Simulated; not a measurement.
# I2O2Br2B, a composed functional: a self-consistent calculation at fixed positions

Program: an electronic-structure code (development build), plane waves with its own PAW datasets. The cell is a crystal's, with a point defect. It was generated, and needn't be a real material.

## Input

Lengths are in Å, energies in eV and positions fractional. Keys for the starting density, mixing and convergence are left out.

```yaml
crystal:
  lattice:
    - [4.017432, 0.039314, -0.028106]
    - [0.035061, 3.706374, -0.034398]
    - [-0.060038, -0.08239, 8.794195]
  atoms:
    - { symbol: I, position: [0.978415, 0.4898, 0.099173] }
    - { symbol: I, position: [0.491829, 0.968766, 0.8855] }
    - { symbol: O, position: [0.013352, 0.004071, 0.997719] }
    - { symbol: O, position: [0.508944, 0.468107, 0.018479] }
    - { symbol: Br, position: [0.009984, 0.985173, 0.328331] }
    - { symbol: Br, position: [0.512196, 0.504551, 0.673639] }
    - { symbol: B, position: [0.55428, 0.480217, 0.409121] }
kpoints:
  mp_grid: { grid: [3, 3, 1], shift: [0, 0, 0] }
magnetization:
  spin_polarized: false
scf:
  occupations: { method: fermi_dirac }
hamiltonian:
  pseudopotentials: { kind: paw }
  xc:
    exchange: pbe
    correlation: pbe
    exx: { coeff: 0.273, omega: 0.152 }
basis:
  ecutwfc: 420
```

## Result

The hybrid ran on the mesh above. Its free energy and density were then corrected to a 5×5×2 mesh, by adding the change that a PBE run showed between the two meshes.

- Free energy: -21879.4810 eV per cell, -3125.6401 eV per atom (its zero depends on the PAW datasets)
- Valence electrons: 63
- k-points at the start of the run: 5
- Spin: not polarised

Electrons near each atom are the smooth valence density's integral over a sphere (radii in Å: I 1.40, O 0.95, Br 1.40, B 1.15). The spheres may overlap, only waves up to 11 Å⁻¹ are summed, and the values aren't ionic charges.

| Atom | Electrons |
|---|---|
| I 1 | 15.41 |
| I 2 | 15.28 |
| O 3 | 5.82 |
| O 4 | 5.77 |
| Br 5 | 6.16 |
| Br 6 | 6.22 |
| B 7 | 2.02 |

Long-wave Fourier components of the smooth valence density, as its integral over the cell times exp(-iG·r), in electrons:

| h k l | d, Å | Re | Im |
|---|---|---|---|
| 0 0 1 | 8.792 | 28.0 | -0.78 |
| 0 0 2 | 4.396 | 11.5 | 1.44 |
| 1 0 0 | 4.017 | -1.65 | 1.47 |
| 0 1 0 | 3.705 | -1.55 | 0.72 |
| 1 0 -1 | 3.672 | 0.63 | 19.8 |
| 1 0 1 | 3.635 | 2.98 | -19.2 |
| 0 1 -1 | 3.437 | 2.43 | -8.95 |
| 0 1 1 | 3.392 | -1.28 | 8.82 |
| 1 0 -2 | 2.986 | -0.20 | 14.7 |
| 1 0 2 | 2.946 | 3.39 | -14.0 |
| 0 0 3 | 2.931 | 5.74 | -3.55 |
| 0 1 -2 | 2.859 | 0.70 | -23.9 |
| 0 1 2 | 2.808 | -4.53 | 21.4 |
| 1 1 0 | 2.750 | -4.12 | -4.32 |

This state isn't known to be the ground state.
